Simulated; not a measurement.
# LaB6, PBE: a self-consistent calculation at fixed positions

Program: an electronic-structure code (development build), plane waves with its own PAW datasets. The cell is a known structure type with other elements put in, then strained and with its atoms displaced. It was generated, and needn't be a real material.

## Input

Lengths are in Å, energies in eV and positions fractional. Keys for the starting density, mixing and convergence are left out.

```yaml
crystal:
  lattice:
    - [4.218643, -0.011687, 0.007903]
    - [-0.011687, 4.386106, -0.04099]
    - [0.007903, -0.04099, 4.354461]
  atoms:
    - { symbol: La, position: [0.973898, 0.996109, 0.995041] }
    - { symbol: B, position: [0.495267, 0.501217, 0.235602] }
    - { symbol: B, position: [0.524878, 0.462897, 0.794581] }
    - { symbol: B, position: [0.20238, 0.497438, 0.514475] }
    - { symbol: B, position: [0.813896, 0.485438, 0.454885] }
    - { symbol: B, position: [0.55616, 0.245547, 0.49996] }
    - { symbol: B, position: [0.525656, 0.803194, 0.489747] }
kpoints:
  mp_grid: { grid: [4, 4, 4], shift: [0.5, 0.0, 0.5] }
magnetization:
  spin_polarized: false
scf:
  occupations: { method: fermi_dirac }
  lower_state_search: "off"
hamiltonian:
  pseudopotentials: { kind: paw }
  xc: pbe
basis:
  ecutwfc: 420
```

## Result

- Free energy: -7186.9815 eV per cell, -1026.7116 eV per atom (its zero depends on the PAW datasets)
- Energy extrapolated to zero smearing: -7186.9575 eV per cell
- Valence electrons: 29
- k-points at the start of the run: 32
- Spin: not polarised

Electrons near each atom are the smooth valence density's integral over a sphere (radii in Å: La 1.40, B 1.15). The spheres may overlap, only waves up to 11 Å⁻¹ are summed, and the values aren't ionic charges.

| Atom | Electrons |
|---|---|
| La 1 | 8.14 |
| B 2 | 3.59 |
| B 3 | 3.21 |
| B 4 | 3.33 |
| B 5 | 3.72 |
| B 6 | 3.79 |
| B 7 | 3.07 |

Long-wave Fourier components of the smooth valence density, as its integral over the cell times exp(-iG·r), in electrons:

| h k l | d, Å | Re | Im |
|---|---|---|---|
| 0 1 0 | 4.386 | -1.17 | -0.68 |
| 0 0 1 | 4.354 | -1.11 | -0.42 |
| 1 0 0 | 4.219 | -0.48 | 2.30 |
| 0 1 -1 | 3.119 | 5.73 | -0.20 |
| 0 1 1 | 3.061 | 6.30 | 0.81 |
| 1 -1 0 | 3.049 | 4.88 | 0.22 |
| 1 0 1 | 3.035 | 5.47 | 0.23 |
| 1 1 0 | 3.032 | 5.71 | 1.07 |
| 1 0 -1 | 3.024 | 4.97 | -0.14 |
| 1 -1 1 | 2.516 | 4.64 | 0.27 |
| 1 1 -1 | 2.500 | 4.35 | 0.30 |
| 1 -1 -1 | 2.479 | 4.21 | 0.16 |
| 1 1 1 | 2.476 | 3.21 | 0.49 |
| 0 2 0 | 2.193 | 3.41 | 1.04 |

This state isn't known to be the ground state.
